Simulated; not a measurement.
# La2Pd2K2O6, a composed functional: a self-consistent calculation at fixed positions

Program: an electronic-structure code (development build), plane waves with its own PAW datasets. The cell is a slab in vacuum. It was generated, and needn't be a real material.

## Input

Lengths are in Å, energies in eV and positions fractional. Keys for the starting density, mixing and convergence are left out.

```yaml
crystal:
  lattice:
    - [4.125643, 0.0, 0.0]
    - [0.004826, 7.583116, 0.0]
    - [0.0, 0.0, 21.16154655]
  atoms:
    - { symbol: La, position: [0.731065, 0.117153, 0.5848809] }
    - { symbol: La, position: [0.757409, 0.126386, 0.40793358] }
    - { symbol: Pd, position: [0.234068, 0.354236, 0.50316014] }
    - { symbol: Pd, position: [0.173641, 0.90104, 0.48645287] }
    - { symbol: K, position: [0.73816, 0.620345, 0.4119697] }
    - { symbol: K, position: [0.710352, 0.63984, 0.58922692] }
    - { symbol: O, position: [0.226111, 0.902761, 0.40167197] }
    - { symbol: O, position: [0.213026, 0.379339, 0.59832804] }
    - { symbol: O, position: [0.690909, 0.936282, 0.49813152] }
    - { symbol: O, position: [0.701558, 0.340963, 0.50343781] }
    - { symbol: O, position: [0.242899, 0.946927, 0.5939283] }
    - { symbol: O, position: [0.252941, 0.335187, 0.41236141] }
kpoints:
  mp_grid: { grid: [4, 3, 1], shift: [0.5, 0.0, 0.0] }
magnetization:
  spin_polarized: false
scf:
  occupations: { method: methfessel_paxton, width: 0.288 }
  lower_state_search: "off"
hamiltonian:
  pseudopotentials: { kind: paw }
  xc: { exchange: slater, correlation: lda }
efield:
  axis: 3
  dipole_correction: true
basis:
  ecutwfc: 420
```

## Result

- Free energy: -32169.7887 eV per cell, -2680.8157 eV per atom (its zero depends on the PAW datasets)
- Energy extrapolated to zero smearing: -32169.7943 eV per cell
- Valence electrons: 112
- k-points at the start of the run: 6
- Spin: not polarised

Electrons near each atom are the smooth valence density's integral over a sphere (radii in Å: La 1.40, Pd 1.40, K 1.40, O 0.95). The spheres may overlap, only waves up to 11 Å⁻¹ are summed, and the values aren't ionic charges.

| Atom | Electrons |
|---|---|
| La 1 | 8.26 |
| La 2 | 8.19 |
| Pd 3 | 17.73 |
| Pd 4 | 17.74 |
| K 5 | 7.83 |
| K 6 | 7.83 |
| O 7 | 5.65 |
| O 8 | 5.50 |
| O 9 | 5.65 |
| O 10 | 5.64 |
| O 11 | 5.53 |
| O 12 | 5.59 |

Long-wave Fourier components of the smooth valence density, as its integral over the cell times exp(-iG·r), in electrons:

| h k l | d, Å | Re | Im |
|---|---|---|---|
| 0 0 1 | 21.162 | -101 | -1.19 |
| 0 0 2 | 10.581 | 71.4 | 2.20 |
| 0 1 0 | 7.583 | 10.7 | -10.9 |
| 0 1 1 | 7.139 | -8.61 | 8.26 |
| 0 1 -1 | 7.139 | -10.7 | 11.9 |
| 0 0 3 | 7.054 | -35.8 | -2.96 |
| 0 1 2 | 6.164 | 5.01 | -5.12 |
| 0 1 -2 | 6.164 | 8.88 | -11.1 |
| 0 0 4 | 5.290 | 6.65 | 3.55 |
| 0 1 3 | 5.165 | -1.23 | 2.56 |
| 0 1 -3 | 5.165 | -6.58 | 9.19 |
| 0 1 4 | 4.339 | -1.47 | -1.15 |
| 0 1 -4 | 4.339 | 5.07 | -7.40 |
| 0 0 5 | 4.232 | 7.57 | -4.03 |

This state isn't known to be the ground state.
